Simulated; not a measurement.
# Co2O6BaPr, PBE: a self-consistent calculation at fixed positions

Program: an electronic-structure code (development build), plane waves with its own PAW datasets. The cell matches entry 1532088 of the Crystallography Open Database, at 1.031 times its volume per atom.

## Input

Lengths are in Å, energies in eV and positions fractional. Keys for the starting density, mixing and convergence are left out.

```yaml
crystal:
  lattice:
    - [3.947398, 0.0, 0.0]
    - [0.0, 3.947398, 0.0]
    - [0.0, 0.0, 7.70814]
  atoms:
    - { symbol: Co, position: [0.5, 0.5, 0.25] }
    - { symbol: Co, position: [0.5, 0.5, 0.75] }
    - { symbol: O, position: [0.5, 0.0, 0.2217] }
    - { symbol: O, position: [0.0, 0.5, 0.2217] }
    - { symbol: O, position: [0.5, 0.0, 0.7783] }
    - { symbol: O, position: [0.0, 0.5, 0.7783] }
    - { symbol: Ba, position: [0.0, 0.0, 0.0] }
    - { symbol: Pr, position: [0.0, 0.0, 0.5] }
    - { symbol: O, position: [0.5, 0.5, 0.0] }
    - { symbol: O, position: [0.5, 0.5, 0.5] }
kpoints:
  mp_grid: { grid: [5, 5, 3], shift: [0.5, 0.5, 0.5] }
magnetization:
  spin_polarized: false
scf:
  occupations: { method: fermi_dirac }
  lower_state_search: "off"
hamiltonian:
  pseudopotentials: { kind: paw }
  xc: pbe
basis:
  ecutwfc: 420
```

## Result

- Free energy: -26541.9833 eV per cell, -2654.1983 eV per atom (its zero depends on the PAW datasets)
- Energy extrapolated to zero smearing: -26541.6039 eV per cell
- Valence electrons: 93
- k-points at the start of the run: 12
- Spin: not polarised

Electrons near each atom are the smooth valence density's integral over a sphere (radii in Å: Co 1.39, O 0.95, Ba 1.40, Pr 1.40). The spheres may overlap, only waves up to 11 Å⁻¹ are summed, and the values aren't ionic charges.

| Atom | Electrons |
|---|---|
| Co 1 | 17.34 |
| Co 2 | 17.34 |
| O 3 | 5.60 |
| O 4 | 5.60 |
| O 5 | 5.60 |
| O 6 | 5.60 |
| Ba 7 | 7.52 |
| Pr 8 | 10.14 |
| O 9 | 5.60 |
| O 10 | 5.63 |

Long-wave Fourier components of the smooth valence density, as its integral over the cell times exp(-iG·r), in electrons:

| h k l | d, Å | Re | Im |
|---|---|---|---|
| 0 0 1 | 7.708 | 1.46 | 0.00 |
| 0 1 0 | 3.947 | -25.1 | 0.00 |
| 1 0 0 | 3.947 | -25.1 | 0.00 |
| 0 0 2 | 3.854 | -23.9 | 0.00 |
| 0 1 1 | 3.514 | -2.17 | 0.00 |
| 0 1 -1 | 3.514 | -2.17 | 0.00 |
| 1 0 1 | 3.514 | -2.17 | 0.00 |
| 1 0 -1 | 3.514 | -2.17 | 0.00 |
| 1 1 0 | 2.791 | 23.4 | 0.00 |
| 1 -1 0 | 2.791 | 23.4 | 0.00 |
| 0 1 2 | 2.758 | 23.2 | 0.00 |
| 0 1 -2 | 2.758 | 23.2 | 0.00 |
| 1 0 2 | 2.758 | 23.2 | 0.00 |
| 1 0 -2 | 2.758 | 23.2 | 0.00 |

This state isn't known to be the ground state.
